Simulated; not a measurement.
# BaBr3, a composed functional: a self-consistent calculation at fixed positions

Program: an electronic-structure code (development build), plane waves with its own PAW datasets. The system is an isolated atom, molecule or cluster in a periodic box.

## Input

Lengths are in Å, energies in eV and positions fractional. Keys for the starting density, mixing and convergence are left out.

```yaml
crystal:
  lattice:
    - [14.252785, 0.0, 0.0]
    - [0.0, 14.252785, 0.0]
    - [0.0, 0.0, 14.252785]
  atoms:
    - { symbol: Ba, position: [0.5, 0.5, 0.5] }
    - { symbol: Br, position: [0.712469755, 0.5, 0.587286147] }
    - { symbol: Br, position: [0.393765123, 0.684004205, 0.587286147] }
    - { symbol: Br, position: [0.393765123, 0.315995795, 0.587286147] }
kpoints:
  mp_grid: { grid: [1, 1, 1], shift: [0, 0, 0] }
magnetization:
  spin_polarized: false
scf:
  occupations: { method: fermi_dirac, width: 0.0238 }
hamiltonian:
  pseudopotentials: { kind: paw }
  xc: { preset: r2scan0, exx: 0.126 }
total_charge: -1
basis:
  ecutwfc: 500
```

## Result

- Free energy: -14351.7138 eV per cell, -3587.9285 eV per atom (its zero depends on the PAW datasets)
- Valence electrons: 32
- k-points at the start of the run: 1
- Spin: not polarised

Electrons near each atom are the smooth valence density's integral over a sphere (radii in Å: Ba 1.40, Br 1.40). The spheres may overlap, only waves up to 11 Å⁻¹ are summed, and the values aren't ionic charges.

| Atom | Electrons |
|---|---|
| Ba 1 | 7.27 |
| Br 2 | 6.06 |
| Br 3 | 6.06 |
| Br 4 | 6.06 |

Long-wave Fourier components of the smooth valence density, as its integral over the cell times exp(-iG·r), in electrons:

| h k l | d, Å | Re | Im |
|---|---|---|---|
| 0 0 1 | 14.253 | -27.4 | 11.5 |
| 0 1 0 | 14.253 | -21.8 | 0.00 |
| 1 0 0 | 14.253 | -21.8 | -1.93 |
| 0 1 1 | 10.078 | 19.0 | -6.66 |
| 0 1 -1 | 10.078 | 19.0 | 6.66 |
| 1 0 1 | 10.078 | 19.9 | -5.07 |
| 1 0 -1 | 10.078 | 18.1 | 8.24 |
| 1 1 0 | 10.078 | 14.2 | -3.30 |
| 1 -1 0 | 10.078 | 14.2 | -3.30 |
| 1 1 1 | 8.229 | -11.1 | 5.81 |
| 1 1 -1 | 8.229 | -14.4 | -0.40 |
| 1 -1 1 | 8.229 | -11.1 | 5.81 |
| 1 -1 -1 | 8.229 | -14.4 | -0.40 |
| 0 0 2 | 7.126 | 16.4 | -17.1 |

This state isn't known to be the ground state.
